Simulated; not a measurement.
# SrHfO3, HSE06 with spin-orbit coupling: a self-consistent calculation at fixed positions

Program: an electronic-structure code (development build), plane waves with its own PAW datasets. The cell matches entry 1010425 of the Crystallography Open Database, at 0.998 times its volume per atom.

## Input

Lengths are in Å, energies in eV and positions fractional. Keys for the starting density, mixing and convergence are left out.

```yaml
crystal:
  lattice:
    - [4.066561, 0.0, 0.0]
    - [0.0, 4.066561, 0.0]
    - [0.0, 0.0, 4.066561]
  atoms:
    - { symbol: Sr, position: [0.0, 0.0, 0.0] }
    - { symbol: Hf, position: [0.5, 0.5, 0.5] }
    - { symbol: O, position: [0.5, 0.5, 0.0] }
    - { symbol: O, position: [0.0, 0.5, 0.5] }
    - { symbol: O, position: [0.5, 0.0, 0.5] }
kpoints:
  mp_grid: { grid: [3, 3, 3], shift: [0, 0, 0] }
magnetization:
  noncollinear: true
  spin_orbit: true
scf:
  occupations: { method: fermi_dirac }
hamiltonian:
  pseudopotentials: { kind: paw_fr }
  xc: hse06
basis:
  ecutwfc: 420
```

## Result

The hybrid ran on the mesh above. Its free energy and density were then corrected to a 5×5×5 mesh, by adding the change that a PBE run showed between the two meshes.

- Free energy: -20980.5611 eV per cell, -4196.1122 eV per atom (its zero depends on the PAW datasets)
- Valence electrons: 54
- k-points at the start of the run: 4
- Spin: spinor wavefunctions, with every site's spin moment under 0.01 μB

Electrons near each atom are the smooth valence density's integral over a sphere (radii in Å: Sr 1.40, Hf 1.40, O 0.95). The spheres may overlap, only waves up to 11 Å⁻¹ are summed, and the values aren't ionic charges.

| Atom | Electrons |
|---|---|
| Sr 1 | 7.98 |
| Hf 2 | 24.71 |
| O 3 | 5.83 |
| O 4 | 5.83 |
| O 5 | 5.83 |

Long-wave Fourier components of the smooth valence density, as its integral over the cell times exp(-iG·r), in electrons:

| h k l | d, Å | Re | Im |
|---|---|---|---|
| 0 0 1 | 4.067 | -19.4 | 0.00 |
| 0 1 0 | 4.067 | -19.4 | 0.00 |
| 1 0 0 | 4.067 | -19.4 | 0.00 |
| 0 1 1 | 2.876 | 16.8 | 0.00 |
| 0 1 -1 | 2.876 | 16.8 | 0.00 |
| 1 0 1 | 2.876 | 16.8 | 0.00 |
| 1 0 -1 | 2.876 | 16.8 | 0.00 |
| 1 1 0 | 2.876 | 16.8 | 0.00 |
| 1 -1 0 | 2.876 | 16.8 | 0.00 |
| 1 1 1 | 2.348 | 0.07 | 0.00 |
| 1 1 -1 | 2.348 | 0.07 | 0.00 |
| 1 -1 1 | 2.348 | 0.07 | 0.00 |
| 1 -1 -1 | 2.348 | 0.07 | 0.00 |
| 0 0 2 | 2.033 | 24.3 | 0.00 |

This state isn't known to be the ground state.
